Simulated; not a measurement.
# K2Sb2Mn2, a composed functional: a self-consistent calculation at fixed positions

Program: an electronic-structure code (development build), plane waves with its own PAW datasets. The cell is strained, with displaced atoms. It was generated, and needn't be a real material.

## Input

Lengths are in Å, energies in eV and positions fractional. Keys for the starting density, mixing and convergence are left out.

```yaml
crystal:
  lattice:
    - [4.567846, 0.084348, -0.028136]
    - [0.084348, 4.578783, -0.150875]
    - [-0.04936, -0.264691, 7.921967]
  atoms:
    - { symbol: K, position: [0.976831, 0.498592, 0.655232] }
    - { symbol: K, position: [0.462849, 0.027627, 0.356422] }
    - { symbol: Sb, position: [0.996843, 0.511048, 0.213475] }
    - { symbol: Sb, position: [0.497305, 0.996235, 0.795952] }
    - { symbol: Mn, position: [0.975505, 0.987289, 0.009649], spin: 4.5 }
    - { symbol: Mn, position: [0.530314, 0.537329, 0.98424], spin: -4.5 }
kpoints:
  mp_grid: { grid: [4, 4, 3], shift: [0, 0, 0] }
magnetization:
  spin_polarized: true
scf:
  occupations: { method: fermi_dirac, width: 0.0434 }
hamiltonian:
  pseudopotentials: { kind: paw }
  xc: { preset: r2scan0, exx: 0.272 }
basis:
  ecutwfc: 500
```

## Result

- Free energy: -23891.8798 eV per cell, -3981.9800 eV per atom (its zero depends on the PAW datasets)
- Energy extrapolated to zero smearing: -23891.8798 eV per cell
- Valence electrons: 78
- k-points at the start of the run: 26
- Spin: collinear
- Total spin moment of the cell: about 0.0 μB

Electrons near each atom are the smooth valence density's integral over a sphere (radii in Å: K 1.40, Sb 1.40, Mn 1.40). The spheres may overlap, only waves up to 11 Å⁻¹ are summed, and the values aren't ionic charges. The spin moments are the program's own, from other spheres that don't overlap.

| Atom | Electrons | Spin moment, μB |
|---|---|---|
| K 1 | 7.88 | 0.00 |
| K 2 | 7.88 | 0.00 |
| Sb 3 | 13.30 | -0.01 |
| Sb 4 | 13.35 | 0.00 |
| Mn 5 | 13.92 | 4.50 |
| Mn 6 | 13.94 | -4.45 |

Long-wave Fourier components of the smooth valence density, as its integral over the cell times exp(-iG·r), in electrons:

| h k l | d, Å | Re | Im |
|---|---|---|---|
| 0 0 1 | 7.909 | 25.6 | 0.65 |
| 0 1 0 | 4.569 | 0.23 | 3.82 |
| 1 0 0 | 4.565 | 0.18 | 3.74 |
| 0 1 -1 | 4.074 | 1.17 | -4.93 |
| 1 0 -1 | 3.972 | 1.38 | 17.7 |
| 0 0 2 | 3.954 | 0.48 | 2.30 |
| 1 0 1 | 3.936 | -1.79 | -8.76 |
| 0 1 1 | 3.848 | 0.12 | 13.7 |
| 1 1 0 | 3.290 | -9.71 | -3.04 |
| 1 -1 0 | 3.172 | -7.56 | -2.31 |
| 1 1 -1 | 3.099 | 19.3 | -1.52 |
| 0 1 -2 | 3.093 | 1.03 | -12.8 |
| 1 0 -2 | 3.005 | -2.82 | 24.9 |
| 1 -1 1 | 2.984 | 19.8 | 2.65 |

This state isn't known to be the ground state.
